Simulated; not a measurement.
# CoC2N2Se2, r2SCAN +U: a self-consistent calculation at fixed positions

Program: an electronic-structure code (development build), plane waves with its own PAW datasets. The cell is a slab in vacuum. It was generated, and needn't be a real material.

## Input

Lengths are in Å, energies in eV and positions fractional. Keys for the starting density, mixing and convergence are left out.

```yaml
crystal:
  lattice:
    - [3.864261, 0.0, 0.0]
    - [0.190736, -6.288746, 0.0]
    - [0.0, 0.0, 21.00133708]
  atoms:
    - { symbol: Co, position: [0.934827, 0.021519, 0.40473614] }
    - { symbol: C, position: [0.403283, 0.930482, 0.53785605] }
    - { symbol: C, position: [0.91756, 0.358486, 0.52251105] }
    - { symbol: "N", position: [0.395929, 0.01797, 0.58475206] }
    - { symbol: "N", position: [0.924859, 0.260546, 0.47294881] }
    - { symbol: Se, position: [0.432135, 0.805812, 0.46458898] }
    - { symbol: Se, position: [0.895525, 0.476691, 0.59526387] }
kpoints:
  mp_grid: { grid: [5, 3, 1], shift: [0.0, 0.5, 0.0] }
magnetization:
  spin_polarized: false
scf:
  occupations: { method: fermi_dirac, width: 0.0352 }
  lower_state_search: "off"
hamiltonian:
  pseudopotentials: { kind: paw }
  xc: r2scan
  hubbard: { projectors: atomic, sites: [{ species: Co, l: d, u_eff: 3.59 }] }
efield:
  axis: 3
  dipole_correction: true
basis:
  ecutwfc: 500
```

## Result

- Free energy: -17351.8535 eV per cell, -2478.8362 eV per atom (its zero depends on the PAW datasets)
- Energy extrapolated to zero smearing: -17351.8419 eV per cell
- Valence electrons: 67
- k-points at the start of the run: 8
- Spin: not polarised

Electrons near each atom are the smooth valence density's integral over a sphere (radii in Å: Co 1.39, C 1.06, N 1.02, Se 1.40). The spheres may overlap, only waves up to 11 Å⁻¹ are summed, and the values aren't ionic charges.

| Atom | Electrons |
|---|---|
| Co 1 | 16.03 |
| C 2 | 5.01 |
| C 3 | 4.70 |
| N 4 | 5.32 |
| N 5 | 5.24 |
| Se 6 | 15.34 |
| Se 7 | 15.27 |

Eigenvalues of the Hubbard occupation matrices (for one spin):

- Co 1 3d: 0.15 0.86 0.99 0.99 0.99

Long-wave Fourier components of the smooth valence density, as its integral over the cell times exp(-iG·r), in electrons:

| h k l | d, Å | Re | Im |
|---|---|---|---|
| 0 0 1 | 21.001 | -59.4 | -0.79 |
| 0 0 2 | 10.501 | 39.6 | 2.10 |
| 0 0 3 | 7.000 | -14.7 | -4.11 |
| 0 1 0 | 6.289 | 11.4 | 2.84 |
| 0 1 1 | 6.024 | -7.85 | -18.2 |
| 0 1 -1 | 6.024 | -12.8 | 11.4 |
| 0 1 2 | 5.395 | 2.67 | 28.7 |
| 0 1 -2 | 5.395 | 11.9 | -19.3 |
| 0 0 4 | 5.250 | -6.83 | 6.51 |
| 0 1 3 | 4.678 | 3.03 | -30.5 |
| 0 1 -3 | 4.678 | -9.44 | 18.6 |
| 0 0 5 | 4.200 | 19.0 | -8.68 |
| 0 1 4 | 4.030 | -8.01 | 23.1 |
| 0 1 -4 | 4.030 | 6.44 | -10.6 |

This state isn't known to be the ground state.
